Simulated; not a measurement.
# ThH2, r2SCAN: a self-consistent calculation at fixed positions

Program: an electronic-structure code (development build), plane waves with its own PAW datasets. The cell is a known structure type with other elements put in, at an estimated volume. It was generated, and needn't be a real material.

## Input

Lengths are in Å, energies in eV and positions fractional. Keys for the starting density, mixing and convergence are left out.

```yaml
crystal:
  lattice:
    - [0.0, 2.741403, 2.741403]
    - [2.741403, 0.0, 2.741403]
    - [2.741403, 2.741403, 0.0]
  atoms:
    - { symbol: Th, position: [0.0, 0.0, 0.0] }
    - { symbol: H, position: [0.25, 0.25, 0.25] }
    - { symbol: H, position: [0.75, 0.75, 0.75] }
kpoints:
  mp_grid: { grid: [6, 6, 6], shift: [0.0, 0.0, 0.0] }
magnetization:
  spin_polarized: false
scf:
  occupations: { method: gaussian, width: 0.0378 }
  lower_state_search: "off"
hamiltonian:
  pseudopotentials: { kind: paw }
  xc: r2scan
basis:
  ecutwfc: 500
```

## Result

- Free energy: -13278.0934 eV per cell, -4426.0311 eV per atom (its zero depends on the PAW datasets)
- Energy extrapolated to zero smearing: -13278.0921 eV per cell
- Valence electrons: 14
- k-points at the start of the run: 16
- Spin: not polarised

Electrons near each atom are the smooth valence density's integral over a sphere (radii in Å: Th 1.40, H 0.66). The spheres may overlap, only waves up to 11 Å⁻¹ are summed, and the values aren't ionic charges.

| Atom | Electrons |
|---|---|
| Th 1 | 8.50 |
| H 2 | 0.71 |
| H 3 | 0.71 |

Long-wave Fourier components of the smooth valence density, as its integral over the cell times exp(-iG·r), in electrons:

| h k l | d, Å | Re | Im |
|---|---|---|---|
| 1 1 1 | 3.166 | 4.09 | 0.00 |
| 0 1 0 | 3.166 | 4.09 | 0.00 |
| 1 0 0 | 3.166 | 4.09 | 0.00 |
| 0 0 1 | 3.166 | 4.09 | 0.00 |
| 0 1 1 | 2.741 | 1.80 | 0.00 |
| 1 0 1 | 2.741 | 1.80 | 0.00 |
| 1 1 0 | 2.741 | 1.80 | 0.00 |
| 1 2 1 | 1.938 | 1.84 | 0.00 |
| 2 1 1 | 1.938 | 1.84 | 0.00 |
| 0 1 -1 | 1.938 | 1.84 | 0.00 |
| 1 0 -1 | 1.938 | 1.84 | 0.00 |
| 1 1 2 | 1.938 | 1.84 | 0.00 |
| 1 -1 0 | 1.938 | 1.84 | 0.00 |
| 1 2 2 | 1.653 | 0.14 | 0.00 |

This state isn't known to be the ground state.
